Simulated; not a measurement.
# Hf4K4, a composed functional: a self-consistent calculation at fixed positions

Program: an electronic-structure code (development build), plane waves with its own PAW datasets. The cell is a known structure type with other elements put in, at an estimated volume. It was generated, and needn't be a real material.

## Input

Lengths are in Å, energies in eV and positions fractional. Keys for the starting density, mixing and convergence are left out.

```yaml
crystal:
  lattice:
    - [6.419667, 0.0, 0.0]
    - [-0.320545, 6.57747, 0.0]
    - [-1.414645, -1.976127, 6.433811]
  atoms:
    - { symbol: Hf, position: [0.198, 0.101, 0.286] }
    - { symbol: Hf, position: [0.802, 0.899, 0.714] }
    - { symbol: K, position: [0.675, 0.794, 0.166] }
    - { symbol: K, position: [0.325, 0.206, 0.834] }
    - { symbol: Hf, position: [0.877, 0.303, 0.049] }
    - { symbol: Hf, position: [0.123, 0.697, 0.951] }
    - { symbol: K, position: [0.281, 0.653, 0.489] }
    - { symbol: K, position: [0.719, 0.347, 0.511] }
kpoints:
  mp_grid: { grid: [2, 2, 2], shift: [0, 0, 0] }
magnetization:
  spin_polarized: false
scf:
  occupations: { method: fermi_dirac }
hamiltonian:
  pseudopotentials: { kind: paw }
  xc:
    exchange: pbe
    correlation: pbe
    exx: { coeff: 0.107, omega: 0.262 }
basis:
  ecutwfc: 420
```

## Result

The hybrid ran on the mesh above. Its free energy and density were then corrected to a 3×3×3 mesh, by adding the change that a PBE run showed between the two meshes.

- Free energy: -69026.3691 eV per cell, -8628.2961 eV per atom (its zero depends on the PAW datasets)
- Valence electrons: 140
- k-points at the start of the run: 8
- Spin: not polarised

Electrons near each atom are the smooth valence density's integral over a sphere (radii in Å: Hf 1.40, K 1.40). The spheres may overlap, only waves up to 11 Å⁻¹ are summed, and the values aren't ionic charges.

| Atom | Electrons |
|---|---|
| Hf 1 | 23.83 |
| Hf 2 | 23.83 |
| K 3 | 7.91 |
| K 4 | 7.91 |
| Hf 5 | 23.86 |
| Hf 6 | 23.86 |
| K 7 | 7.91 |
| K 8 | 7.91 |

Long-wave Fourier components of the smooth valence density, as its integral over the cell times exp(-iG·r), in electrons:

| h k l | d, Å | Re | Im |
|---|---|---|---|
| 0 0 1 | 6.434 | 26.8 | 0.00 |
| 0 1 0 | 6.288 | 17.9 | 0.00 |
| 1 0 0 | 6.243 | 38.7 | 0.00 |
| 0 1 -1 | 5.350 | 14.2 | 0.00 |
| 1 0 -1 | 5.100 | 48.3 | 0.00 |
| 1 -1 0 | 4.702 | -2.62 | 0.00 |
| 1 1 -1 | 4.266 | 53.2 | 0.00 |
| 1 1 0 | 4.200 | 4.26 | 0.00 |
| 1 0 1 | 4.043 | 4.16 | 0.00 |
| 0 1 1 | 3.954 | -34.5 | 0.00 |
| 1 -1 1 | 3.885 | -36.9 | 0.00 |
| 1 -1 -1 | 3.713 | -18.8 | 0.00 |
| 0 1 -2 | 3.281 | -41.1 | 0.00 |
| 0 2 -1 | 3.222 | -7.79 | 0.00 |

This state isn't known to be the ground state.
